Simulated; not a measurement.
# EuCo2Al9, PBE: a self-consistent calculation at fixed positions

Program: an electronic-structure code (development build), plane waves with its own PAW datasets. The cell is strained, with displaced atoms. It was generated, and needn't be a real material.

## Input

Lengths are in Å, energies in eV and positions fractional. Keys for the starting density, mixing and convergence are left out.

```yaml
crystal:
  lattice:
    - [7.76484, -0.047769, -0.047363]
    - [-3.92379, 6.812425, -0.004628]
    - [-0.023474, -0.016201, 3.82859]
  atoms:
    - { symbol: Eu, position: [0.028639, 0.992602, 0.012936] }
    - { symbol: Co, position: [0.324457, 0.652015, 0.990826] }
    - { symbol: Co, position: [0.693526, 0.361678, 0.963203] }
    - { symbol: Al, position: [0.490186, 0.990496, 0.054657] }
    - { symbol: Al, position: [0.498444, 0.493605, 0.037444] }
    - { symbol: Al, position: [0.006714, 0.500544, 0.967589] }
    - { symbol: Al, position: [0.224775, 0.439854, 0.548126] }
    - { symbol: Al, position: [0.794075, 0.199383, 0.444667] }
    - { symbol: Al, position: [0.598132, 0.794905, 0.500321] }
    - { symbol: Al, position: [0.795253, 0.611393, 0.538252] }
    - { symbol: Al, position: [0.23242, 0.770697, 0.36995] }
    - { symbol: Al, position: [0.406913, 0.165976, 0.452105] }
kpoints:
  mp_grid: { grid: [3, 3, 5], shift: [0.5, 0.5, 0.0] }
magnetization:
  spin_polarized: false
scf:
  occupations: { method: fermi_dirac }
  lower_state_search: "off"
hamiltonian:
  pseudopotentials: { kind: paw }
  xc: pbe
basis:
  ecutwfc: 420
```

## Result

- Free energy: -23850.8362 eV per cell, -1987.5697 eV per atom (its zero depends on the PAW datasets)
- Energy extrapolated to zero smearing: -23850.3749 eV per cell
- Valence electrons: 78
- k-points at the start of the run: 23
- Spin: not polarised

Electrons near each atom are the smooth valence density's integral over a sphere (radii in Å: Eu 1.40, Co 1.39, Al 1.40). The spheres may overlap, only waves up to 11 Å⁻¹ are summed, and the values aren't ionic charges.

| Atom | Electrons |
|---|---|
| Eu 1 | 14.74 |
| Co 2 | 17.65 |
| Co 3 | 17.16 |
| Al 4 | 2.61 |
| Al 5 | 2.48 |
| Al 6 | 2.85 |
| Al 7 | 2.41 |
| Al 8 | 2.15 |
| Al 9 | 2.24 |
| Al 10 | 2.21 |
| Al 11 | 2.81 |
| Al 12 | 2.20 |

Long-wave Fourier components of the smooth valence density, as its integral over the cell times exp(-iG·r), in electrons:

| h k l | d, Å | Re | Im |
|---|---|---|---|
| 0 1 0 | 6.788 | -8.04 | 2.53 |
| 1 -1 0 | 6.776 | -4.92 | -2.40 |
| 1 0 0 | 6.704 | -2.23 | -2.27 |
| 1 -2 0 | 3.931 | 37.5 | -2.94 |
| 1 1 0 | 3.889 | 36.7 | -4.20 |
| 2 -1 0 | 3.882 | 37.2 | -5.72 |
| 0 0 1 | 3.828 | 36.4 | 1.65 |
| 0 2 0 | 3.394 | 4.63 | 0.90 |
| 2 -2 0 | 3.388 | -4.16 | -4.68 |
| 2 0 0 | 3.352 | -8.25 | -1.19 |
| 0 1 -1 | 3.347 | -8.09 | 5.63 |
| 1 0 -1 | 3.346 | 2.48 | -0.50 |
| 1 -1 -1 | 3.342 | -4.45 | -0.37 |
| 1 -1 1 | 3.324 | -1.49 | -4.00 |

This state isn't known to be the ground state.
